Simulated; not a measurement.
# Pb3Ca3As3, PBE with spin-orbit coupling: a self-consistent calculation at fixed positions

Program: an electronic-structure code (development build), plane waves with its own PAW datasets. The cell is a known structure type with other elements put in, then strained and with its atoms displaced. It was generated, and needn't be a real material.

## Input

Lengths are in Å, energies in eV and positions fractional. Keys for the starting density, mixing and convergence are left out.

```yaml
crystal:
  lattice:
    - [7.659268, 0.179506, -0.078336]
    - [-3.674177, 6.614482, -0.017763]
    - [-0.046432, -0.038965, 4.554012]
  atoms:
    - { symbol: Pb, position: [0.255134, 0.002657, 0.995744] }
    - { symbol: Pb, position: [0.775354, 0.793955, 0.992903] }
    - { symbol: Pb, position: [0.004577, 0.273604, 0.004241] }
    - { symbol: Ca, position: [0.597604, 0.021886, 0.508393] }
    - { symbol: Ca, position: [0.419477, 0.44908, 0.522834] }
    - { symbol: Ca, position: [0.011466, 0.620272, 0.545929] }
    - { symbol: As, position: [0.333061, 0.662049, 0.971622] }
    - { symbol: As, position: [0.657706, 0.325312, 0.999023] }
    - { symbol: As, position: [0.036475, 0.026669, 0.524808] }
kpoints:
  mp_grid: { grid: [3, 3, 4], shift: [0.0, 0.5, 0.0] }
magnetization:
  noncollinear: true
  spin_orbit: true
scf:
  occupations: { method: fermi_dirac }
hamiltonian:
  pseudopotentials: { kind: paw_fr }
  xc: pbe
basis:
  ecutwfc: 420
```

## Result

- Free energy: -55858.6020 eV per cell, -6206.5113 eV per atom (its zero depends on the PAW datasets)
- Energy extrapolated to zero smearing: -55858.5357 eV per cell
- Valence electrons: 117
- k-points at the start of the run: 19
- Spin: spinor wavefunctions, with every site's spin moment under 0.01 μB

Electrons near each atom are the smooth valence density's integral over a sphere (radii in Å: Pb 1.40, Ca 1.40, As 1.40). The spheres may overlap, only waves up to 11 Å⁻¹ are summed, and the values aren't ionic charges.

| Atom | Electrons |
|---|---|
| Pb 1 | 12.17 |
| Pb 2 | 12.12 |
| Pb 3 | 12.14 |
| Ca 4 | 8.40 |
| Ca 5 | 8.42 |
| Ca 6 | 8.43 |
| As 7 | 14.06 |
| As 8 | 13.99 |
| As 9 | 14.03 |

Long-wave Fourier components of the smooth valence density, as its integral over the cell times exp(-iG·r), in electrons:

| h k l | d, Å | Re | Im |
|---|---|---|---|
| 1 0 0 | 6.781 | 6.68 | -3.85 |
| 0 1 0 | 6.698 | 7.78 | -1.34 |
| 1 -1 0 | 6.516 | 4.88 | 0.72 |
| 0 0 1 | 4.553 | 22.0 | 8.26 |
| 1 1 0 | 3.937 | 18.6 | -3.04 |
| 2 -1 0 | 3.826 | 17.0 | 2.08 |
| 1 0 -1 | 3.826 | -10.3 | 0.62 |
| 0 1 -1 | 3.794 | -4.78 | 0.43 |
| 1 -2 0 | 3.781 | 17.1 | -10.5 |
| 1 -1 -1 | 3.748 | -9.87 | 1.10 |
| 0 1 1 | 3.737 | -10.7 | -1.40 |
| 1 0 1 | 3.736 | -5.57 | 3.10 |
| 1 -1 1 | 3.716 | -10.5 | 1.78 |
| 2 0 0 | 3.390 | 3.25 | -4.17 |

This state isn't known to be the ground state.
